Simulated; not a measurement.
# Hg4S4Cu4Cl4, PBE: a self-consistent calculation at fixed positions

Program: an electronic-structure code (development build), plane waves with its own PAW datasets. The cell is a known structure type with other elements put in, then strained and with its atoms displaced. It was generated, and needn't be a real material.

## Input

Lengths are in Å, energies in eV and positions fractional. Keys for the starting density, mixing and convergence are left out.

```yaml
crystal:
  lattice:
    - [6.879654, 0.009707, 0.036115]
    - [0.017831, 12.310158, 0.246658]
    - [0.022116, 0.08223, 4.274938]
  atoms:
    - { symbol: Hg, position: [0.094064, 0.265515, 0.988287] }
    - { symbol: Hg, position: [0.877056, 0.739401, 0.013644] }
    - { symbol: Hg, position: [0.594855, 0.244646, 0.990101] }
    - { symbol: Hg, position: [0.395845, 0.756868, 0.997682] }
    - { symbol: S, position: [0.360128, 0.102669, 0.026636] }
    - { symbol: S, position: [0.664559, 0.884996, 0.005557] }
    - { symbol: S, position: [0.821659, 0.394934, 0.995844] }
    - { symbol: S, position: [0.157113, 0.619326, 0.992195] }
    - { symbol: Cu, position: [0.256168, 0.049982, 0.529568], spin: 1.0 }
    - { symbol: Cu, position: [0.747053, 0.951274, 0.486377], spin: 1.0 }
    - { symbol: Cu, position: [0.75772, 0.453475, 0.454076], spin: 1.0 }
    - { symbol: Cu, position: [0.244813, 0.547759, 0.500042], spin: 1.0 }
    - { symbol: Cl, position: [0.355477, 0.386337, 0.489787] }
    - { symbol: Cl, position: [0.633085, 0.628737, 0.496547] }
    - { symbol: Cl, position: [0.86483, 0.116684, 0.470558] }
    - { symbol: Cl, position: [0.139743, 0.889304, 0.509117] }
kpoints:
  mp_grid: { grid: [3, 2, 4], shift: [0.5, 0.0, 0.0] }
magnetization:
  spin_polarized: true
scf:
  occupations: { method: fermi_dirac }
hamiltonian:
  pseudopotentials: { kind: paw }
  xc: pbe
basis:
  ecutwfc: 420
```

## Result

- Free energy: -89685.6054 eV per cell, -5605.3503 eV per atom (its zero depends on the PAW datasets)
- Energy extrapolated to zero smearing: -89685.6010 eV per cell
- Valence electrons: 208
- k-points at the start of the run: 14
- Spin: collinear, with every site's spin moment under 0.01 μB

Electrons near each atom are the smooth valence density's integral over a sphere (radii in Å: Hg 1.40, S 1.32, Cu 1.40, Cl 1.28). The spheres may overlap, only waves up to 11 Å⁻¹ are summed, and the values aren't ionic charges.

| Atom | Electrons |
|---|---|
| Hg 1 | 18.46 |
| Hg 2 | 18.62 |
| Hg 3 | 18.59 |
| Hg 4 | 18.59 |
| S 5 | 5.31 |
| S 6 | 5.46 |
| S 7 | 5.44 |
| S 8 | 5.41 |
| Cu 9 | 18.60 |
| Cu 10 | 18.53 |
| Cu 11 | 18.53 |
| Cu 12 | 18.57 |
| Cl 13 | 6.27 |
| Cl 14 | 6.21 |
| Cl 15 | 6.24 |
| Cl 16 | 6.27 |

Long-wave Fourier components of the smooth valence density, as the integral over the cell of the density times exp(-iG·r), in electrons:

| h k l | d, Å | Re | Im |
|---|---|---|---|
| 0 1 0 | 12.303 | -1.21 | 1.04 |
| 1 0 0 | 6.879 | -1.64 | 2.03 |
| 0 2 0 | 6.152 | -5.89 | 0.84 |
| 1 1 0 | 6.011 | -4.08 | -1.23 |
| 1 -1 0 | 5.998 | -0.51 | 1.24 |
| 1 2 0 | 4.591 | -29.2 | -0.87 |
| 1 -2 0 | 4.580 | 33.4 | -3.42 |
| 0 0 1 | 4.272 | -6.87 | -3.62 |
| 0 3 0 | 4.101 | 4.26 | -1.84 |
| 0 1 1 | 4.086 | 0.14 | 5.05 |
| 0 1 -1 | 3.988 | -3.55 | -4.98 |
| 1 0 1 | 3.646 | 8.18 | 1.85 |
| 1 0 -1 | 3.613 | -12.1 | 3.41 |
| 0 2 1 | 3.575 | -102 | -1.74 |

This state isn't known to be the ground state.
